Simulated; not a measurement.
# Pb4H2Co2Ni, PBE: a self-consistent calculation at fixed positions

Program: an electronic-structure code (development build), plane waves with its own PAW datasets. The cell is a crystal's, with a point defect. It was generated, and needn't be a real material.

## Input

Lengths are in Å, energies in eV and positions fractional. Keys for the starting density, mixing and convergence are left out.

```yaml
crystal:
  lattice:
    - [4.399813, 0.025927, -0.108039]
    - [0.025927, 4.300867, -0.107732]
    - [-0.206851, -0.206265, 8.488614]
  atoms:
    - { symbol: Pb, position: [0.267529, 0.228263, 0.677592] }
    - { symbol: Pb, position: [0.737728, 0.743115, 0.33953] }
    - { symbol: H, position: [0.253218, 0.762673, 0.497246] }
    - { symbol: H, position: [0.743769, 0.278283, 0.502386] }
    - { symbol: Pb, position: [0.244645, 0.253416, 0.174294] }
    - { symbol: Pb, position: [0.768063, 0.76249, 0.834387] }
    - { symbol: Co, position: [0.734421, 0.228793, 0.99695] }
    - { symbol: Co, position: [0.242527, 0.731989, 0.004376] }
    - { symbol: Ni, position: [0.005049, 0.204581, 0.413631] }
kpoints:
  mp_grid: { grid: [4, 4, 2], shift: [0.0, 0.5, 0.0] }
magnetization:
  spin_polarized: false
scf:
  occupations: { method: fermi_dirac, width: 0.1027 }
  lower_state_search: "off"
hamiltonian:
  pseudopotentials: { kind: paw }
  xc: pbe
total_charge: 1
basis:
  ecutwfc: 420
```

## Result

- Free energy: -63755.4399 eV per cell, -7083.9378 eV per atom (its zero depends on the PAW datasets)
- Energy extrapolated to zero smearing: -63755.3285 eV per cell
- Valence electrons: 109
- k-points at the start of the run: 16
- Spin: not polarised

Electrons near each atom are the smooth valence density's integral over a sphere (radii in Å: Pb 1.40, H 0.66, Co 1.39, Ni 1.38). The spheres may overlap, only waves up to 11 Å⁻¹ are summed, and the values aren't ionic charges.

| Atom | Electrons |
|---|---|
| Pb 1 | 11.89 |
| Pb 2 | 11.98 |
| H 3 | 0.53 |
| H 4 | 0.71 |
| Pb 5 | 12.26 |
| Pb 6 | 12.17 |
| Co 7 | 16.48 |
| Co 8 | 16.46 |
| Ni 9 | 18.17 |

Long-wave Fourier components of the smooth valence density, as its integral over the cell times exp(-iG·r), in electrons:

| h k l | d, Å | Re | Im |
|---|---|---|---|
| 0 0 1 | 8.473 | 15.8 | -8.76 |
| 1 0 0 | 4.396 | 14.5 | -0.56 |
| 0 1 0 | 4.297 | 6.09 | -14.9 |
| 0 0 2 | 4.237 | 16.9 | 15.2 |
| 1 0 -1 | 3.982 | -11.1 | 7.44 |
| 0 1 -1 | 3.910 | 3.71 | 11.8 |
| 1 0 1 | 3.827 | -13.1 | -7.63 |
| 0 1 1 | 3.759 | -10.3 | 12.0 |
| 1 0 -2 | 3.127 | 33.0 | -11.0 |
| 0 1 -2 | 3.093 | 14.3 | -7.24 |
| 1 1 0 | 3.088 | -0.58 | -8.28 |
| 1 -1 0 | 3.057 | 7.67 | 12.8 |
| 1 0 2 | 2.979 | -19.8 | 14.4 |
| 1 1 -1 | 2.969 | 29.0 | 19.5 |

This state isn't known to be the ground state.
